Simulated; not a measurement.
# RhO3Ca2, r2SCAN: a self-consistent calculation at fixed positions

Program: an electronic-structure code (development build), plane waves with its own PAW datasets. The cell is a known structure type with other elements put in, at an estimated volume. It was generated, and needn't be a real material.

## Input

Lengths are in Å, energies in eV and positions fractional. Keys for the starting density, mixing and convergence are left out.

```yaml
crystal:
  lattice:
    - [2.41273, 2.275121, 0.0]
    - [2.41273, -2.275121, 0.0]
    - [1.53269, 0.0, -10.71561]
  atoms:
    - { symbol: Rh, position: [0.702, 0.702, 0.495] }
    - { symbol: O, position: [0.183, 0.183, 0.503] }
    - { symbol: O, position: [0.837, 0.837, 0.323] }
    - { symbol: Ca, position: [0.312, 0.312, 0.273] }
    - { symbol: Ca, position: [0.182, 0.182, 0.719] }
    - { symbol: O, position: [0.718, 0.718, 0.662] }
kpoints:
  mp_grid: { grid: [6, 6, 2], shift: [0.5, 0.5, 0.0] }
magnetization:
  spin_polarized: false
scf:
  occupations: { method: methfessel_paxton, width: 0.2553 }
  lower_state_search: "off"
hamiltonian:
  pseudopotentials: { kind: paw }
  xc: r2scan
basis:
  ecutwfc: 500
```

## Result

- Free energy: -11766.5497 eV per cell, -1961.0916 eV per atom (its zero depends on the PAW datasets)
- Energy extrapolated to zero smearing: -11766.5580 eV per cell
- Valence electrons: 55
- k-points at the start of the run: 24
- Spin: not polarised

Electrons near each atom are the smooth valence density's integral over a sphere (radii in Å: Rh 1.40, O 0.95, Ca 1.40). The spheres may overlap, only waves up to 11 Å⁻¹ are summed, and the values aren't ionic charges.

| Atom | Electrons |
|---|---|
| Rh 1 | 16.67 |
| O 2 | 5.57 |
| O 3 | 5.77 |
| Ca 4 | 8.56 |
| Ca 5 | 8.56 |
| O 6 | 5.80 |

Long-wave Fourier components of the smooth valence density, as its integral over the cell times exp(-iG·r), in electrons:

| h k l | d, Å | Re | Im |
|---|---|---|---|
| 0 0 1 | 10.716 | -31.1 | -0.76 |
| 0 0 2 | 5.358 | -0.88 | -0.61 |
| 0 0 3 | 3.572 | -0.39 | 1.06 |
| 0 1 0 | 3.295 | 0.29 | 4.34 |
| 1 0 0 | 3.295 | 0.29 | 4.34 |
| 0 1 1 | 3.239 | 0.66 | -7.07 |
| 1 0 1 | 3.239 | 0.66 | -7.07 |
| 0 1 -1 | 3.066 | 0.66 | -10.0 |
| 1 0 -1 | 3.066 | 0.66 | -10.0 |
| 0 1 2 | 2.937 | -2.77 | 12.0 |
| 1 0 2 | 2.937 | -2.77 | 12.0 |
| 0 1 -2 | 2.692 | -1.96 | 9.37 |
| 1 0 -2 | 2.692 | -1.96 | 9.37 |
| 0 0 4 | 2.679 | 18.2 | 1.07 |

This state isn't known to be the ground state.
